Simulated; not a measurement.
# N4Al8C3, PBEsol: a self-consistent calculation at fixed positions

Program: an electronic-structure code (development build), plane waves with its own PAW datasets. The cell is strained, with displaced atoms. It was generated, and needn't be a real material.

## Input

Lengths are in Å, energies in eV and positions fractional. Keys for the starting density, mixing and convergence are left out.

```yaml
crystal:
  lattice:
    - [3.300446, 0.034535, 0.131323]
    - [-1.620315, 2.688315, 0.019154]
    - [0.73081, -1.243837, 17.981671]
  atoms:
    - { symbol: "N", position: [0.113595, 0.164696, 0.295985] }
    - { symbol: "N", position: [0.885216, 0.784608, 0.709986] }
    - { symbol: Al, position: [0.140445, 0.330463, 0.44885] }
    - { symbol: Al, position: [0.818422, 0.699454, 0.551127] }
    - { symbol: "N", position: [0.742532, 0.470792, 0.164799] }
    - { symbol: "N", position: [0.291064, 0.587145, 0.837432] }
    - { symbol: Al, position: [0.766228, 0.54279, 0.332138] }
    - { symbol: Al, position: [0.272371, 0.479633, 0.67209] }
    - { symbol: C, position: [0.81132, 0.604887, 0.432455] }
    - { symbol: C, position: [0.185268, 0.386343, 0.563423] }
    - { symbol: Al, position: [0.680692, 0.370888, 0.04887] }
    - { symbol: Al, position: [0.302485, 0.668939, 0.945642] }
    - { symbol: Al, position: [0.049622, 0.133029, 0.184955] }
    - { symbol: Al, position: [0.963861, 0.899786, 0.808594] }
    - { symbol: C, position: [0.990699, 0.025988, 0.001515] }
kpoints:
  mp_grid: { grid: [6, 7, 1], shift: [0.0, 0.0, 0.5] }
magnetization:
  spin_polarized: false
scf:
  occupations: { method: fermi_dirac }
  lower_state_search: "off"
hamiltonian:
  pseudopotentials: { kind: paw }
  xc: pbesol
basis:
  ecutwfc: 420
```

## Result

- Free energy: -6458.4077 eV per cell, -430.5605 eV per atom (its zero depends on the PAW datasets)
- Energy extrapolated to zero smearing: -6458.3737 eV per cell
- Valence electrons: 56
- k-points at the start of the run: 22
- Spin: not polarised

Electrons near each atom are the smooth valence density's integral over a sphere (radii in Å: N 1.02, Al 1.40, C 1.06). The spheres may overlap, only waves up to 11 Å⁻¹ are summed, and the values aren't ionic charges.

| Atom | Electrons |
|---|---|
| N 1 | 5.01 |
| N 2 | 5.09 |
| Al 3 | 3.60 |
| Al 4 | 3.58 |
| N 5 | 5.04 |
| N 6 | 5.06 |
| Al 7 | 3.36 |
| Al 8 | 2.98 |
| C 9 | 4.31 |
| C 10 | 4.26 |
| Al 11 | 2.89 |
| Al 12 | 2.86 |
| Al 13 | 3.26 |
| Al 14 | 3.44 |
| C 15 | 4.05 |

Long-wave Fourier components of the smooth valence density, as its integral over the cell times exp(-iG·r), in electrons:

| h k l | d, Å | Re | Im |
|---|---|---|---|
| 0 0 1 | 17.969 | -1.51 | 0.03 |
| 0 0 2 | 8.984 | -2.03 | 0.53 |
| 0 0 3 | 5.990 | -1.05 | -0.61 |
| 0 0 4 | 4.492 | 2.47 | -0.27 |
| 0 0 5 | 3.594 | 1.93 | 0.90 |
| 0 0 6 | 2.995 | 6.61 | -0.80 |
| 1 0 0 | 2.845 | 9.35 | 0.35 |
| 1 0 1 | 2.831 | 2.01 | -0.56 |
| 1 0 -1 | 2.789 | -5.19 | 0.82 |
| 1 -1 1 | 2.785 | -6.68 | -0.18 |
| 1 -1 0 | 2.780 | 8.82 | -0.54 |
| 1 0 2 | 2.751 | 4.11 | -0.48 |
| 1 -1 2 | 2.724 | -5.34 | 1.22 |
| 1 -1 -1 | 2.712 | 2.82 | 1.33 |

This state isn't known to be the ground state.
